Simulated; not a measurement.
# IBi2HoAu4, revPBE: a self-consistent calculation at fixed positions

Program: an electronic-structure code (development build), plane waves with its own PAW datasets. The cell is a known structure type with other elements put in, at an estimated volume. It was generated, and needn't be a real material.

## Input

Lengths are in Å, energies in eV and positions fractional. Keys for the starting density, mixing and convergence are left out.

```yaml
crystal:
  lattice:
    - [4.176827, 0.0, 0.0]
    - [0.0, 4.176827, 0.0]
    - [0.0, 0.0, 10.244078]
  atoms:
    - { symbol: I, position: [0.0, 0.0, 0.5] }
    - { symbol: Bi, position: [0.5, 0.5, 0.7416] }
    - { symbol: Bi, position: [0.5, 0.5, 0.2584] }
    - { symbol: Ho, position: [0.0, 0.0, 0.0] }
    - { symbol: Au, position: [0.5, 0.0, 0.858] }
    - { symbol: Au, position: [0.0, 0.5, 0.858] }
    - { symbol: Au, position: [0.5, 0.0, 0.142] }
    - { symbol: Au, position: [0.0, 0.5, 0.142] }
kpoints:
  mp_grid: { grid: [4, 4, 2], shift: [0.0, 0.0, 0.0] }
magnetization:
  spin_polarized: false
scf:
  occupations: { method: fermi_dirac }
  lower_state_search: "off"
hamiltonian:
  pseudopotentials: { kind: paw }
  xc: revpbe
basis:
  ecutwfc: 420
```

## Result

- Free energy: -96285.9858 eV per cell, -12035.7482 eV per atom (its zero depends on the PAW datasets)
- Energy extrapolated to zero smearing: -96285.6257 eV per cell
- Valence electrons: 144
- k-points at the start of the run: 12
- Spin: not polarised

Electrons near each atom are the smooth valence density's integral over a sphere (radii in Å: I 1.40, Bi 1.40, Ho 1.40, Au 1.40). The spheres may overlap, only waves up to 11 Å⁻¹ are summed, and the values aren't ionic charges.

| Atom | Electrons |
|---|---|
| I 1 | 15.06 |
| Bi 2 | 13.53 |
| Bi 3 | 13.53 |
| Ho 4 | 20.02 |
| Au 5 | 18.54 |
| Au 6 | 18.54 |
| Au 7 | 18.54 |
| Au 8 | 18.54 |

Long-wave Fourier components of the smooth valence density, as its integral over the cell times exp(-iG·r), in electrons:

| h k l | d, Å | Re | Im |
|---|---|---|---|
| 0 0 1 | 10.244 | 47.8 | 0.00 |
| 0 0 2 | 5.122 | -4.84 | 0.00 |
| 0 1 0 | 4.177 | 8.32 | 0.00 |
| 1 0 0 | 4.177 | 8.32 | 0.00 |
| 0 1 1 | 3.868 | 4.61 | 0.00 |
| 0 1 -1 | 3.868 | 4.61 | 0.00 |
| 1 0 1 | 3.868 | 4.61 | 0.00 |
| 1 0 -1 | 3.868 | 4.61 | 0.00 |
| 0 0 3 | 3.415 | -39.9 | 0.00 |
| 0 1 2 | 3.237 | 42.0 | 0.00 |
| 0 1 -2 | 3.237 | 42.0 | 0.00 |
| 1 0 2 | 3.237 | 42.0 | 0.00 |
| 1 0 -2 | 3.237 | 42.0 | 0.00 |
| 1 1 0 | 2.954 | -7.18 | 0.00 |

This state isn't known to be the ground state.
